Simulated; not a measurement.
# YGe2Cs2, PBE: a self-consistent calculation at fixed positions

Program: an electronic-structure code (development build), plane waves with its own PAW datasets. The cell is a known structure type with other elements put in, at an estimated volume. It was generated, and needn't be a real material.

## Input

Lengths are in Å, energies in eV and positions fractional. Keys for the starting density, mixing and convergence are left out.

```yaml
crystal:
  lattice:
    - [5.129254, 0.0, 0.0]
    - [-2.564627, 4.442069, 0.0]
    - [0.0, 0.0, 8.171433]
  atoms:
    - { symbol: "Y", position: [0.0, 0.0, 0.0] }
    - { symbol: Ge, position: [0.3333, 0.6667, 0.2573] }
    - { symbol: Ge, position: [0.6667, 0.3333, 0.7427] }
    - { symbol: Cs, position: [0.3333, 0.6667, 0.642] }
    - { symbol: Cs, position: [0.6667, 0.3333, 0.358] }
kpoints:
  mp_grid: { grid: [4, 4, 3], shift: [0.0, 0.0, 0.5] }
magnetization:
  spin_polarized: false
scf:
  occupations: { method: fermi_dirac }
  lower_state_search: "off"
hamiltonian:
  pseudopotentials: { kind: paw }
  xc: pbe
basis:
  ecutwfc: 420
```

## Result

- Free energy: -23776.3423 eV per cell, -4755.2685 eV per atom (its zero depends on the PAW datasets)
- Energy extrapolated to zero smearing: -23776.2242 eV per cell
- Valence electrons: 57
- k-points at the start of the run: 17
- Spin: not polarised

Electrons near each atom are the smooth valence density's integral over a sphere (radii in Å: Y 1.40, Ge 1.40, Cs 1.40). The spheres may overlap, only waves up to 11 Å⁻¹ are summed, and the values aren't ionic charges.

| Atom | Electrons |
|---|---|
| Y 1 | 8.60 |
| Ge 2 | 12.70 |
| Ge 3 | 12.70 |
| Cs 4 | 6.81 |
| Cs 5 | 6.81 |

Long-wave Fourier components of the smooth valence density, as its integral over the cell times exp(-iG·r), in electrons:

| h k l | d, Å | Re | Im |
|---|---|---|---|
| 0 0 1 | 8.171 | -1.08 | 0.00 |
| 1 0 0 | 4.442 | -9.56 | 0.00 |
| 0 1 0 | 4.442 | -9.56 | 0.00 |
| 1 -1 0 | 4.442 | -9.59 | 0.00 |
| 0 0 2 | 4.086 | -17.7 | 0.00 |
| 1 0 1 | 3.903 | -3.10 | 0.00 |
| 1 0 -1 | 3.903 | 23.0 | 0.00 |
| 0 1 1 | 3.903 | 23.0 | 0.00 |
| 0 1 -1 | 3.903 | -3.10 | 0.00 |
| 1 -1 1 | 3.903 | 23.0 | 0.00 |
| 1 -1 -1 | 3.903 | -3.09 | 0.00 |
| 0 1 2 | 3.007 | 18.8 | 0.00 |
| 0 1 -2 | 3.007 | 11.8 | 0.00 |
| 1 0 2 | 3.007 | 11.8 | 0.00 |

This state isn't known to be the ground state.
